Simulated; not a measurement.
# Se4Na4Sc4, PBE: a self-consistent calculation at fixed positions

Program: an electronic-structure code (development build), plane waves with its own PAW datasets. The cell is a known structure type with other elements put in, then strained and with its atoms displaced. It was generated, and needn't be a real material.

## Input

Lengths are in Å, energies in eV and positions fractional. Keys for the starting density, mixing and convergence are left out.

```yaml
crystal:
  lattice:
    - [7.673613, 0.198182, -0.038556]
    - [0.118398, 4.43244, 0.015063]
    - [-0.041368, 0.027051, 8.462371]
  atoms:
    - { symbol: Se, position: [0.22319, 0.25353, 0.400075] }
    - { symbol: Se, position: [0.273808, 0.759868, 0.892891] }
    - { symbol: Se, position: [0.71683, 0.24283, 0.103733] }
    - { symbol: Se, position: [0.780955, 0.747165, 0.601282] }
    - { symbol: Na, position: [0.35276, 0.2417, 0.071864] }
    - { symbol: Na, position: [0.150557, 0.746976, 0.568651] }
    - { symbol: Na, position: [0.855048, 0.254543, 0.423253] }
    - { symbol: Na, position: [0.646297, 0.751994, 0.924065] }
    - { symbol: Sc, position: [0.486763, 0.259354, 0.680747] }
    - { symbol: Sc, position: [0.014761, 0.74411, 0.178859] }
    - { symbol: Sc, position: [0.984477, 0.244878, 0.819646] }
    - { symbol: Sc, position: [0.51592, 0.7455, 0.313595] }
kpoints:
  mp_grid: { grid: [3, 4, 2], shift: [0.5, 0.0, 0.0] }
magnetization:
  spin_polarized: false
scf:
  occupations: { method: fermi_dirac }
  lower_state_search: "off"
hamiltonian:
  pseudopotentials: { kind: paw }
  xc: pbe
basis:
  ecutwfc: 420
```

## Result

- Free energy: -36370.8502 eV per cell, -3030.9042 eV per atom (its zero depends on the PAW datasets)
- Energy extrapolated to zero smearing: -36370.6199 eV per cell
- Valence electrons: 144
- k-points at the start of the run: 14
- Spin: not polarised

Electrons near each atom are the smooth valence density's integral over a sphere (radii in Å: Se 1.40, Na 1.40, Sc 1.40). The spheres may overlap, only waves up to 11 Å⁻¹ are summed, and the values aren't ionic charges.

| Atom | Electrons |
|---|---|
| Se 1 | 14.97 |
| Se 2 | 14.97 |
| Se 3 | 14.98 |
| Se 4 | 14.97 |
| Na 5 | 8.45 |
| Na 6 | 8.47 |
| Na 7 | 8.45 |
| Na 8 | 8.45 |
| Sc 9 | 9.31 |
| Sc 10 | 9.31 |
| Sc 11 | 9.31 |
| Sc 12 | 9.31 |

Long-wave Fourier components of the smooth valence density, as its integral over the cell times exp(-iG·r), in electrons:

| h k l | d, Å | Re | Im |
|---|---|---|---|
| 0 0 1 | 8.462 | -0.15 | 0.06 |
| 1 0 0 | 7.665 | -0.01 | -0.22 |
| 1 0 -1 | 5.710 | -10.8 | -0.04 |
| 1 0 1 | 5.652 | -9.68 | 0.76 |
| 0 1 0 | 4.428 | 0.24 | 0.02 |
| 0 0 2 | 4.231 | 11.9 | 0.29 |
| 0 1 1 | 3.934 | -13.4 | 0.31 |
| 1 1 0 | 3.925 | -0.12 | 0.43 |
| 0 1 -1 | 3.912 | 18.4 | -0.41 |
| 2 0 0 | 3.833 | -25.3 | -0.83 |
| 1 -1 0 | 3.750 | -0.28 | -1.17 |
| 1 0 -2 | 3.720 | -25.2 | -1.61 |
| 1 0 2 | 3.688 | 26.9 | 0.18 |
| 1 1 1 | 3.562 | 18.8 | 0.72 |

This state isn't known to be the ground state.
